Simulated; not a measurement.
# PdSe2C8Na2Be, PBE +U: a self-consistent calculation at fixed positions

Program: an electronic-structure code (development build), plane waves with its own PAW datasets. The cell is a crystal's, with a point defect. It was generated, and needn't be a real material.

## Input

Lengths are in Å, energies in eV and positions fractional. Keys for the starting density, mixing and convergence are left out.

```yaml
crystal:
  lattice:
    - [4.864025, 0.040985, 0.053248]
    - [1.987697, 6.12, -0.034122]
    - [0.566614, 2.018481, 7.074429]
  atoms:
    - { symbol: Pd, position: [0.507906, 0.0062, 0.497706] }
    - { symbol: Se, position: [0.129577, 0.691151, 0.699931] }
    - { symbol: Se, position: [0.870532, 0.299023, 0.292295] }
    - { symbol: C, position: [0.264744, 0.782344, 0.4919] }
    - { symbol: C, position: [0.737483, 0.211673, 0.501185] }
    - { symbol: C, position: [0.091877, 0.868233, 0.846002] }
    - { symbol: C, position: [0.889244, 0.136618, 0.154035] }
    - { symbol: C, position: [0.283517, 0.412891, 0.819537] }
    - { symbol: C, position: [0.692436, 0.605792, 0.195332] }
    - { symbol: C, position: [0.204656, 0.307341, 0.336213] }
    - { symbol: C, position: [0.794123, 0.686689, 0.666981] }
    - { symbol: Na, position: [0.802783, 0.278885, 0.813763] }
    - { symbol: Na, position: [0.200629, 0.73733, 0.175242] }
    - { symbol: Be, position: [0.672468, 0.847128, 0.92559] }
kpoints:
  mp_grid: { grid: [4, 3, 3], shift: [0.5, 0.0, 0.5] }
magnetization:
  spin_polarized: false
scf:
  occupations: { method: fermi_dirac }
  lower_state_search: "off"
hamiltonian:
  pseudopotentials: { kind: paw }
  xc: pbe
  hubbard: { projectors: atomic, sites: [{ species: Pd, l: d, u_eff: 3.88 }] }
basis:
  ecutwfc: 420
```

## Result

- Free energy: -22944.6290 eV per cell, -1638.9021 eV per atom (its zero depends on the PAW datasets)
- Energy extrapolated to zero smearing: -22944.4992 eV per cell
- Valence electrons: 102
- k-points at the start of the run: 18
- Spin: not polarised

Electrons near each atom are the smooth valence density's integral over a sphere (radii in Å: Pd 1.40, Se 1.40, C 1.06, Na 1.40, Be 1.31). The spheres may overlap, only waves up to 11 Å⁻¹ are summed, and the values aren't ionic charges.

| Atom | Electrons |
|---|---|
| Pd 1 | 17.55 |
| Se 2 | 17.39 |
| Se 3 | 17.30 |
| C 4 | 3.86 |
| C 5 | 3.96 |
| C 6 | 3.70 |
| C 7 | 3.81 |
| C 8 | 3.62 |
| C 9 | 3.51 |
| C 10 | 3.72 |
| C 11 | 3.81 |
| Na 12 | 8.44 |
| Na 13 | 8.50 |
| Be 14 | 1.35 |

Eigenvalues of the Hubbard occupation matrices (for one spin):

- Pd 1 4d: 0.86 0.95 0.96 0.97 0.98

Long-wave Fourier components of the smooth valence density, as its integral over the cell times exp(-iG·r), in electrons:

| h k l | d, Å | Re | Im |
|---|---|---|---|
| 0 0 1 | 7.086 | -20.5 | 0.20 |
| 0 1 0 | 5.885 | 3.03 | 0.53 |
| 0 1 1 | 5.265 | -29.4 | -0.17 |
| 1 0 0 | 4.614 | 12.3 | 1.75 |
| 1 1 0 | 4.328 | 14.0 | 1.09 |
| 1 1 1 | 4.066 | -5.59 | -2.83 |
| 0 1 -1 | 4.032 | 2.86 | 2.65 |
| 1 0 1 | 3.869 | 19.3 | 0.51 |
| 1 0 -1 | 3.864 | 5.23 | -1.00 |
| 0 0 2 | 3.543 | -18.4 | -0.10 |
| 0 1 2 | 3.469 | 48.9 | 1.33 |
| 1 1 -1 | 3.408 | 33.5 | -0.26 |
| 1 -1 0 | 3.189 | -42.1 | 1.11 |
| 1 -1 -1 | 3.077 | 7.00 | 0.22 |

This state isn't known to be the ground state.
